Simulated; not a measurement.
# Cu4Zn2Si2S7, r2SCAN: a self-consistent calculation at fixed positions

Program: an electronic-structure code (development build), plane waves with its own PAW datasets. The cell is a crystal's, with a point defect. It was generated, and needn't be a real material.

## Input

Lengths are in Å, energies in eV and positions fractional. Keys for the starting density, mixing and convergence are left out.

```yaml
crystal:
  lattice:
    - [7.490577, -0.023341, 0.038221]
    - [-0.020085, 6.441306, 0.022817]
    - [0.031551, 0.021888, 6.101023]
  atoms:
    - { symbol: Cu, position: [0.228319, 0.188091, 0.342128] }
    - { symbol: Cu, position: [0.253635, 0.805749, 0.834609] }
    - { symbol: Cu, position: [0.762316, 0.204279, 0.360739] }
    - { symbol: Cu, position: [0.742234, 0.800237, 0.826564] }
    - { symbol: Zn, position: [0.98994, 0.346398, 0.846812] }
    - { symbol: Zn, position: [0.514515, 0.600788, 0.393002] }
    - { symbol: Si, position: [0.961424, 0.660959, 0.37561] }
    - { symbol: Si, position: [0.509498, 0.317558, 0.820634] }
    - { symbol: S, position: [0.993789, 0.352066, 0.456578] }
    - { symbol: S, position: [0.480588, 0.651452, 0.967281] }
    - { symbol: S, position: [0.019353, 0.679656, 0.040662] }
    - { symbol: S, position: [0.512718, 0.322099, 0.466968] }
    - { symbol: S, position: [0.231094, 0.827716, 0.420537] }
    - { symbol: S, position: [0.760074, 0.151589, 0.973297] }
    - { symbol: S, position: [0.782115, 0.822472, 0.476377] }
kpoints:
  mp_grid: { grid: [3, 3, 3], shift: [0.0, 0.0, 0.5] }
magnetization:
  spin_polarized: false
scf:
  occupations: { method: fermi_dirac, width: 0.0129 }
  lower_state_search: "off"
hamiltonian:
  pseudopotentials: { kind: paw }
  xc: r2scan
basis:
  ecutwfc: 500
```

## Result

- Free energy: -40797.1131 eV per cell, -2719.8075 eV per atom (its zero depends on the PAW datasets)
- Energy extrapolated to zero smearing: -40797.1131 eV per cell
- Valence electrons: 150
- k-points at the start of the run: 14
- Spin: not polarised

Electrons near each atom are the smooth valence density's integral over a sphere (radii in Å: Cu 1.40, Zn 1.40, Si 1.40, S 1.32). The spheres may overlap, only waves up to 11 Å⁻¹ are summed, and the values aren't ionic charges.

| Atom | Electrons |
|---|---|
| Cu 1 | 18.51 |
| Cu 2 | 18.56 |
| Cu 3 | 19.03 |
| Cu 4 | 18.65 |
| Zn 5 | 11.20 |
| Zn 6 | 11.77 |
| Si 7 | 4.66 |
| Si 8 | 3.31 |
| S 9 | 5.84 |
| S 10 | 5.49 |
| S 11 | 5.56 |
| S 12 | 6.08 |
| S 13 | 5.38 |
| S 14 | 5.42 |
| S 15 | 5.88 |

Long-wave Fourier components of the smooth valence density, as its integral over the cell times exp(-iG·r), in electrons:

| h k l | d, Å | Re | Im |
|---|---|---|---|
| 1 0 0 | 7.490 | 4.47 | 7.22 |
| 0 1 0 | 6.441 | 2.92 | 2.42 |
| 0 0 1 | 6.101 | -11.0 | 0.44 |
| 1 -1 0 | 4.899 | -1.32 | 12.0 |
| 1 1 0 | 4.869 | 8.81 | -13.9 |
| 1 0 1 | 4.754 | 4.08 | 3.58 |
| 1 0 -1 | 4.707 | 10.5 | -5.03 |
| 0 1 1 | 4.445 | -36.6 | 27.3 |
| 0 1 -1 | 4.413 | 38.9 | 24.8 |
| 1 1 1 | 3.828 | -4.85 | -5.09 |
| 1 -1 1 | 3.822 | -16.5 | -5.05 |
| 1 -1 -1 | 3.817 | -6.64 | 11.9 |
| 1 1 -1 | 3.783 | -4.87 | 10.6 |
| 2 0 0 | 3.745 | -37.5 | -1.62 |

This state isn't known to be the ground state.
